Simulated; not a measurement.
# O2C3H8, r2SCAN: a self-consistent calculation at fixed positions

Program: an electronic-structure code (development build), plane waves with its own PAW datasets. The system is an isolated atom, molecule or cluster in a periodic box.

## Input

Lengths are in Å, energies in eV and positions fractional. Keys for the starting density, mixing and convergence are left out.

```yaml
crystal:
  lattice:
    - [9.435554, 0.0, 0.0]
    - [0.0, 12.421913, 0.0]
    - [0.0, 0.0, 10.590895]
  atoms:
    - { symbol: O, position: [0.573829842, 0.645992209, 0.653460512] }
    - { symbol: C, position: [0.487627109, 0.59926593, 0.560590043] }
    - { symbol: C, position: [0.5210882, 0.475182602, 0.552605842] }
    - { symbol: O, position: [0.479855948, 0.437641797, 0.434823673] }
    - { symbol: C, position: [0.515581506, 0.327302203, 0.42152661] }
    - { symbol: H, position: [0.53357527, 0.714078984, 0.66464722] }
    - { symbol: H, position: [0.503605088, 0.637251869, 0.466078278] }
    - { symbol: H, position: [0.376415185, 0.603455954, 0.584911186] }
    - { symbol: H, position: [0.623584815, 0.464915818, 0.562989584] }
    - { symbol: H, position: [0.461658056, 0.43861177, 0.626081111] }
    - { symbol: H, position: [0.62193355, 0.317863109, 0.439681396] }
    - { symbol: H, position: [0.481498628, 0.29492666, 0.33535278] }
    - { symbol: H, position: [0.46076998, 0.285921016, 0.500611899] }
kpoints:
  mp_grid: { grid: [1, 1, 1], shift: [0.0, 0.0, 0.0] }
magnetization:
  spin_polarized: false
scf:
  occupations: { method: fermi_dirac }
  lower_state_search: "off"
hamiltonian:
  pseudopotentials: { kind: paw }
  xc: r2scan
total_charge: 1
basis:
  ecutwfc: 500
```

## Result

- Free energy: -2011.2243 eV per cell, -154.7096 eV per atom (its zero depends on the PAW datasets)
- Energy extrapolated to zero smearing: -2011.1175 eV per cell
- Valence electrons: 31
- k-points at the start of the run: 1
- Spin: not polarised

Electrons near each atom are the smooth valence density's integral over a sphere (radii in Å: O 0.95, C 1.06, H 0.66). The spheres may overlap, only waves up to 11 Å⁻¹ are summed, and the values aren't ionic charges.

| Atom | Electrons |
|---|---|
| O 1 | 5.95 |
| C 2 | 4.76 |
| C 3 | 4.98 |
| O 4 | 5.91 |
| C 5 | 4.85 |
| H 6 | 1.13 |
| H 7 | 0.82 |
| H 8 | 0.88 |
| H 9 | 1.02 |
| H 10 | 0.90 |
| H 11 | 0.95 |
| H 12 | 0.93 |
| H 13 | 0.84 |

Long-wave Fourier components of the smooth valence density, as its integral over the cell times exp(-iG·r), in electrons:

| h k l | d, Å | Re | Im |
|---|---|---|---|
| 0 1 0 | 12.422 | -21.7 | -0.36 |
| 0 0 1 | 10.591 | -24.7 | 4.14 |
| 1 0 0 | 9.436 | -28.1 | 2.76 |
| 0 1 1 | 8.059 | 9.52 | -1.44 |
| 0 1 -1 | 8.059 | 26.0 | 4.92 |
| 1 1 0 | 7.514 | 18.5 | -0.81 |
| 1 -1 0 | 7.514 | 21.1 | -2.12 |
| 1 0 1 | 7.045 | 20.3 | -4.90 |
| 1 0 -1 | 7.045 | 24.6 | 1.75 |
| 0 2 0 | 6.211 | 3.82 | -0.51 |
| 1 1 1 | 6.128 | -7.10 | -0.05 |
| 1 1 -1 | 6.128 | -24.5 | -1.87 |
| 1 -1 1 | 6.128 | -22.6 | 6.86 |
| 1 -1 -1 | 6.128 | -10.7 | -1.68 |

This state isn't known to be the ground state.
